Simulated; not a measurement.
# Na2B2F8, PBE: a self-consistent calculation at fixed positions

Program: an electronic-structure code (development build), plane waves with its own PAW datasets. The cell is strained, with displaced atoms. It was generated, and needn't be a real material.

## Input

Lengths are in Å, energies in eV and positions fractional. Keys for the starting density, mixing and convergence are left out.

```yaml
crystal:
  lattice:
    - [3.453085, 3.185367, 0.020316]
    - [3.381627, -3.107348, -0.006298]
    - [-0.013926, -0.028865, -6.798051]
  atoms:
    - { symbol: Na, position: [0.659184, 0.336592, 0.758145] }
    - { symbol: Na, position: [0.35811, 0.672054, 0.261697] }
    - { symbol: B, position: [0.151402, 0.830399, 0.734299] }
    - { symbol: B, position: [0.82253, 0.146445, 0.242524] }
    - { symbol: F, position: [0.293518, 0.70967, 0.92041] }
    - { symbol: F, position: [0.67823, 0.283203, 0.425912] }
    - { symbol: F, position: [0.709641, 0.270091, 0.095016] }
    - { symbol: F, position: [0.272234, 0.693129, 0.577993] }
    - { symbol: F, position: [0.198216, 0.122097, 0.742511] }
    - { symbol: F, position: [0.819613, 0.879876, 0.247402] }
    - { symbol: F, position: [0.143145, 0.205666, 0.246477] }
    - { symbol: F, position: [0.863577, 0.781428, 0.769802] }
kpoints:
  mp_grid: { grid: [4, 4, 3], shift: [0.0, 0.5, 0.5] }
magnetization:
  spin_polarized: false
scf:
  occupations: { method: fermi_dirac }
  lower_state_search: "off"
hamiltonian:
  pseudopotentials: { kind: paw }
  xc: pbe
basis:
  ecutwfc: 420
```

## Result

- Free energy: -9763.1442 eV per cell, -813.5954 eV per atom (its zero depends on the PAW datasets)
- Energy extrapolated to zero smearing: -9763.1442 eV per cell
- Valence electrons: 80
- k-points at the start of the run: 24
- Spin: not polarised

Electrons near each atom are the smooth valence density's integral over a sphere (radii in Å: Na 1.40, B 1.15, F 0.96). The spheres may overlap, only waves up to 11 Å⁻¹ are summed, and the values aren't ionic charges.

| Atom | Electrons |
|---|---|
| Na 1 | 8.26 |
| Na 2 | 8.28 |
| B 3 | 6.04 |
| B 4 | 7.07 |
| F 5 | 6.79 |
| F 6 | 6.78 |
| F 7 | 6.97 |
| F 8 | 6.88 |
| F 9 | 6.85 |
| F 10 | 6.98 |
| F 11 | 6.76 |
| F 12 | 6.83 |

Long-wave Fourier components of the smooth valence density, as its integral over the cell times exp(-iG·r), in electrons:

| h k l | d, Å | Re | Im |
|---|---|---|---|
| 0 0 1 | 6.798 | 0.00 | -0.49 |
| 1 0 0 | 4.682 | -1.14 | -0.45 |
| 0 1 0 | 4.577 | 0.69 | -0.09 |
| 1 0 -1 | 3.872 | -3.12 | 0.60 |
| 1 0 1 | 3.840 | 5.16 | 2.99 |
| 0 1 1 | 3.803 | -3.79 | -1.33 |
| 0 1 -1 | 3.790 | 6.00 | 2.27 |
| 1 1 0 | 3.417 | 28.0 | 2.63 |
| 0 0 2 | 3.399 | -27.3 | 1.18 |
| 1 -1 0 | 3.146 | -5.81 | -0.98 |
| 1 1 -1 | 3.058 | -1.31 | 0.07 |
| 1 1 1 | 3.048 | -0.21 | -1.84 |
| 1 -1 -1 | 2.864 | -17.3 | 1.30 |
| 1 -1 1 | 2.846 | 18.0 | 0.08 |

This state isn't known to be the ground state.
